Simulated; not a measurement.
# V2O4, r2SCAN: a self-consistent calculation at fixed positions

Program: an electronic-structure code (development build), plane waves with its own PAW datasets. The cell is a known structure type with other elements put in, at an estimated volume. It was generated, and needn't be a real material.

## Input

Lengths are in Å, energies in eV and positions fractional. Keys for the starting density, mixing and convergence are left out.

```yaml
crystal:
  lattice:
    - [4.5111468, 0.0, 0.0]
    - [0.0, 4.5111468, 0.0]
    - [0.0, 0.0, 2.96540991]
  atoms:
    - { symbol: V, position: [0.0, 0.0, 0.0], spin: 1.0 }
    - { symbol: V, position: [0.5, 0.5, 0.5], spin: 1.0 }
    - { symbol: O, position: [0.304, 0.304, 0.0] }
    - { symbol: O, position: [0.696, 0.696, 0.0] }
    - { symbol: O, position: [0.804, 0.196, 0.5] }
    - { symbol: O, position: [0.196, 0.804, 0.5] }
kpoints:
  mp_grid: { grid: [4, 4, 6], shift: [0.5, 0.5, 0.0] }
magnetization:
  spin_polarized: true
scf:
  occupations: { method: fermi_dirac, width: 0.0286 }
hamiltonian:
  pseudopotentials: { kind: paw }
  xc: r2scan
basis:
  ecutwfc: 500
```

## Result

- Free energy: -8113.6462 eV per cell, -1352.2744 eV per atom (its zero depends on the PAW datasets)
- Energy extrapolated to zero smearing: -8113.6411 eV per cell
- Valence electrons: 50
- k-points at the start of the run: 12
- Spin: collinear
- Total spin moment of the cell: about 2.0 μB

Electrons near each atom are the smooth valence density's integral over a sphere (radii in Å: V 1.40, O 0.95). The spheres may overlap, only waves up to 11 Å⁻¹ are summed, and the values aren't ionic charges. The spin moments are the program's own, from other spheres that don't overlap.

| Atom | Electrons | Spin moment, μB |
|---|---|---|
| V 1 | 13.18 | 0.92 |
| V 2 | 13.18 | 0.92 |
| O 3 | 5.77 | -0.09 |
| O 4 | 5.77 | -0.09 |
| O 5 | 5.77 | -0.09 |
| O 6 | 5.77 | -0.09 |

Long-wave Fourier components of the smooth valence density, as its integral over the cell times exp(-iG·r), in electrons:

| h k l | d, Å | Re | Im |
|---|---|---|---|
| 1 1 0 | 3.190 | 18.9 | 0.00 |
| 1 -1 0 | 3.190 | 18.9 | 0.00 |
| 0 1 1 | 2.478 | 8.86 | 0.00 |
| 0 1 -1 | 2.478 | 8.86 | 0.00 |
| 1 0 1 | 2.478 | 8.86 | 0.00 |
| 1 0 -1 | 2.478 | 8.86 | 0.00 |
| 0 2 0 | 2.256 | 1.96 | 0.00 |
| 2 0 0 | 2.256 | 1.96 | 0.00 |
| 1 1 1 | 2.172 | -12.1 | 0.00 |
| 1 1 -1 | 2.172 | -12.1 | 0.00 |
| 1 -1 1 | 2.172 | 12.1 | 0.00 |
| 1 -1 -1 | 2.172 | 12.1 | 0.00 |
| 1 2 0 | 2.017 | 7.24 | 0.00 |
| 1 -2 0 | 2.017 | -7.24 | 0.00 |

This state isn't known to be the ground state.
